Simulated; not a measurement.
# Pr2Co2AlC, PBE +U: a self-consistent calculation at fixed positions

Program: an electronic-structure code (development build), plane waves with its own PAW datasets. The cell is strained, with displaced atoms. It was generated, and needn't be a real material.

## Input

Lengths are in Å, energies in eV and positions fractional. Keys for the starting density, mixing and convergence are left out.

```yaml
crystal:
  lattice:
    - [-2.085089, 2.953426, 4.349817]
    - [4.208386, 0.051386, -0.017693]
    - [2.161194, 3.092728, -4.410607]
  atoms:
    - { symbol: Pr, position: [0.187298, 0.694895, 0.796312] }
    - { symbol: Pr, position: [0.817672, 0.298778, 0.192946] }
    - { symbol: Co, position: [0.296966, 0.998119, 0.307468] }
    - { symbol: Co, position: [0.711899, 0.974953, 0.711077] }
    - { symbol: Al, position: [0.511156, 0.509512, 0.510697] }
    - { symbol: C, position: [0.982776, 0.974321, 0.001505] }
kpoints:
  mp_grid: { grid: [4, 5, 4], shift: [0.0, 0.0, 0.0] }
magnetization:
  spin_polarized: true
scf:
  occupations: { method: fermi_dirac }
hamiltonian:
  pseudopotentials: { kind: paw }
  xc: pbe
  hubbard:
    projectors: all-electron-ortho-atomic
    sites:
      - { species: Co, l: d, u_eff: 5.76 }
      - { species: Pr, l: f, u_eff: 6.19 }
basis:
  ecutwfc: 420
```

## Result

- Free energy: -24902.8040 eV per cell, -4150.4673 eV per atom (its zero depends on the PAW datasets)
- Energy extrapolated to zero smearing: -24902.7420 eV per cell
- Valence electrons: 67
- k-points at the start of the run: 42
- Spin: collinear
- Total spin moment of the cell: about 4.3 μB

Electrons near each atom are the smooth valence density's integral over a sphere (radii in Å: Pr 1.40, Co 1.39, Al 1.40, C 1.06). The spheres may overlap, only waves up to 11 Å⁻¹ are summed, and the values aren't ionic charges. The spin moments are the program's own, from other spheres that don't overlap.

| Atom | Electrons | Spin moment, μB |
|---|---|---|
| Pr 1 | 10.40 | 2.02 |
| Pr 2 | 10.44 | 1.99 |
| Co 3 | 16.97 | -1.63 |
| Co 4 | 17.33 | 1.43 |
| Al 5 | 2.34 | -0.02 |
| C 6 | 4.01 | -0.05 |

Long-wave Fourier components of the smooth valence density, as its integral over the cell times exp(-iG·r), in electrons:

| h k l | d, Å | Re | Im |
|---|---|---|---|
| 0 0 1 | 5.018 | -1.49 | 0.83 |
| 1 0 0 | 4.926 | 0.99 | 0.63 |
| 1 0 -1 | 4.371 | 21.4 | 1.92 |
| 1 -1 -1 | 3.803 | 23.7 | -1.31 |
| 0 1 0 | 3.779 | 24.8 | 2.83 |
| 0 1 1 | 3.494 | -19.8 | -0.66 |
| 1 -1 0 | 3.414 | -14.7 | 0.92 |
| 1 0 1 | 3.022 | -6.92 | 2.20 |
| 1 -1 -2 | 2.754 | 0.07 | -0.83 |
| 1 1 0 | 2.705 | 1.40 | 0.12 |
| 0 1 -1 | 2.696 | 4.49 | -0.51 |
| 2 -1 -1 | 2.684 | 4.99 | -0.10 |
| 1 0 -2 | 2.645 | -13.9 | 0.22 |
| 2 0 -1 | 2.604 | -11.7 | 0.95 |

This state isn't known to be the ground state. An open f shell has many self-consistent states, and a run often ends in a higher one.
